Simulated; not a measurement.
# Br4Be2, r2SCAN: a self-consistent calculation at fixed positions

Program: an electronic-structure code (development build), plane waves with its own PAW datasets. The cell is a known structure type with other elements put in, then strained and with its atoms displaced. It was generated, and needn't be a real material.

## Input

Lengths are in Å, energies in eV and positions fractional. Keys for the starting density, mixing and convergence are left out.

```yaml
crystal:
  lattice:
    - [0.130415, -0.056897, 5.790964]
    - [5.6695, 0.09111, 0.131862]
    - [2.854076, 5.243463, -2.882926]
  atoms:
    - { symbol: Br, position: [0.103689, 0.10553, 0.227688] }
    - { symbol: Br, position: [0.89051, 0.903651, 0.779749] }
    - { symbol: Br, position: [0.386809, 0.325457, 0.769777] }
    - { symbol: Br, position: [0.607945, 0.679999, 0.229589] }
    - { symbol: Be, position: [0.247005, 0.007482, 0.005078] }
    - { symbol: Be, position: [0.755764, 0.998135, 0.999754] }
kpoints:
  mp_grid: { grid: [4, 4, 4], shift: [0.0, 0.0, 0.0] }
magnetization:
  spin_polarized: false
scf:
  occupations: { method: tetrahedron }
  lower_state_search: "off"
hamiltonian:
  pseudopotentials: { kind: paw }
  xc: r2scan
basis:
  ecutwfc: 500
```

## Result

- Free energy: -11364.9381 eV per cell, -1894.1564 eV per atom (its zero depends on the PAW datasets)
- Valence electrons: 32
- k-points at the start of the run: 36
- Spin: not polarised

Electrons near each atom are the smooth valence density's integral over a sphere (radii in Å: Br 1.40, Be 1.31). The spheres may overlap, only waves up to 11 Å⁻¹ are summed, and the values aren't ionic charges.

| Atom | Electrons |
|---|---|
| Br 1 | 6.17 |
| Br 2 | 6.19 |
| Br 3 | 6.19 |
| Br 4 | 6.19 |
| Be 5 | 2.05 |
| Be 6 | 2.09 |

Long-wave Fourier components of the smooth valence density, as its integral over the cell times exp(-iG·r), in electrons:

| h k l | d, Å | Re | Im |
|---|---|---|---|
| 0 0 1 | 5.167 | 5.40 | -0.07 |
| 1 0 -1 | 5.094 | 0.18 | 0.22 |
| 0 1 1 | 5.037 | 6.18 | 0.03 |
| 1 0 0 | 5.003 | 0.18 | 0.01 |
| 0 1 0 | 4.898 | 5.86 | -0.20 |
| 1 1 0 | 4.144 | 0.26 | -0.02 |
| 1 -1 -1 | 3.956 | -0.66 | 0.05 |
| 1 1 1 | 3.247 | -12.5 | 0.20 |
| 1 1 -1 | 3.218 | 12.5 | 0.07 |
| 1 -1 -2 | 3.200 | -12.2 | -0.75 |
| 1 -1 0 | 3.086 | 11.5 | 0.47 |
| 1 0 -2 | 2.988 | 0.34 | -0.15 |
| 0 1 2 | 2.987 | -0.92 | 0.33 |
| 1 0 1 | 2.932 | 0.29 | 0.07 |

This state isn't known to be the ground state.
